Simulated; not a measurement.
# Tl2Pt2F2, a composed functional: a self-consistent calculation at fixed positions

Program: an electronic-structure code (development build), plane waves with its own PAW datasets. The cell is a known structure type with other elements put in, then strained and with its atoms displaced. It was generated, and needn't be a real material.

## Input

Lengths are in Å, energies in eV and positions fractional. Keys for the starting density, mixing and convergence are left out.

```yaml
crystal:
  lattice:
    - [3.815155, -0.005727, 0.02265]
    - [-0.005727, 3.800467, -0.005262]
    - [0.037613, -0.008738, 6.379691]
  atoms:
    - { symbol: Tl, position: [0.023048, 0.473304, 0.228948] }
    - { symbol: Tl, position: [0.477754, 0.955693, 0.805008] }
    - { symbol: Pt, position: [0.991969, 0.028272, 0.00828] }
    - { symbol: Pt, position: [0.526909, 0.487527, 0.010056] }
    - { symbol: F, position: [0.970162, 0.483262, 0.647595] }
    - { symbol: F, position: [0.460553, 0.041988, 0.398928] }
kpoints:
  mp_grid: { grid: [3, 3, 2], shift: [0, 0, 0] }
magnetization:
  spin_polarized: false
scf:
  occupations: { method: fermi_dirac }
hamiltonian:
  pseudopotentials: { kind: paw }
  xc:
    exchange: pbe
    correlation: pbe
    exx: { coeff: 0.272, omega: 0.152 }
basis:
  ecutwfc: 420
```

## Result

The hybrid ran on the mesh above. Its free energy and density were then corrected to a 5×5×3 mesh, by adding the change that a PBE run showed between the two meshes.

- Free energy: -49552.4929 eV per cell, -8258.7488 eV per atom (its zero depends on the PAW datasets)
- Valence electrons: 76
- k-points at the start of the run: 10
- Spin: not polarised

Electrons near each atom are the smooth valence density's integral over a sphere (radii in Å: Tl 1.40, Pt 1.40, F 0.96). The spheres may overlap, only waves up to 11 Å⁻¹ are summed, and the values aren't ionic charges.

| Atom | Electrons |
|---|---|
| Tl 1 | 12.04 |
| Tl 2 | 12.19 |
| Pt 3 | 18.09 |
| Pt 4 | 18.05 |
| F 5 | 6.67 |
| F 6 | 6.67 |

Long-wave Fourier components of the smooth valence density, as its integral over the cell times exp(-iG·r), in electrons:

| h k l | d, Å | Re | Im |
|---|---|---|---|
| 0 0 1 | 6.379 | 27.6 | -1.01 |
| 1 0 0 | 3.815 | 0.24 | 0.09 |
| 0 1 0 | 3.800 | -0.54 | -4.66 |
| 1 0 1 | 3.291 | -1.88 | -3.78 |
| 0 1 -1 | 3.269 | 4.00 | -7.10 |
| 0 1 1 | 3.261 | -3.46 | 5.35 |
| 1 0 -1 | 3.257 | 1.35 | 8.74 |
| 0 0 2 | 3.190 | 10.5 | 0.02 |
| 1 -1 0 | 2.696 | -2.45 | -0.42 |
| 1 1 0 | 2.688 | -2.32 | -6.17 |
| 1 -1 1 | 2.493 | 21.0 | 0.23 |
| 1 1 1 | 2.483 | 24.9 | -3.08 |
| 1 -1 -1 | 2.475 | 21.1 | 4.81 |
| 1 1 -1 | 2.472 | 18.8 | -0.79 |

This state isn't known to be the ground state.
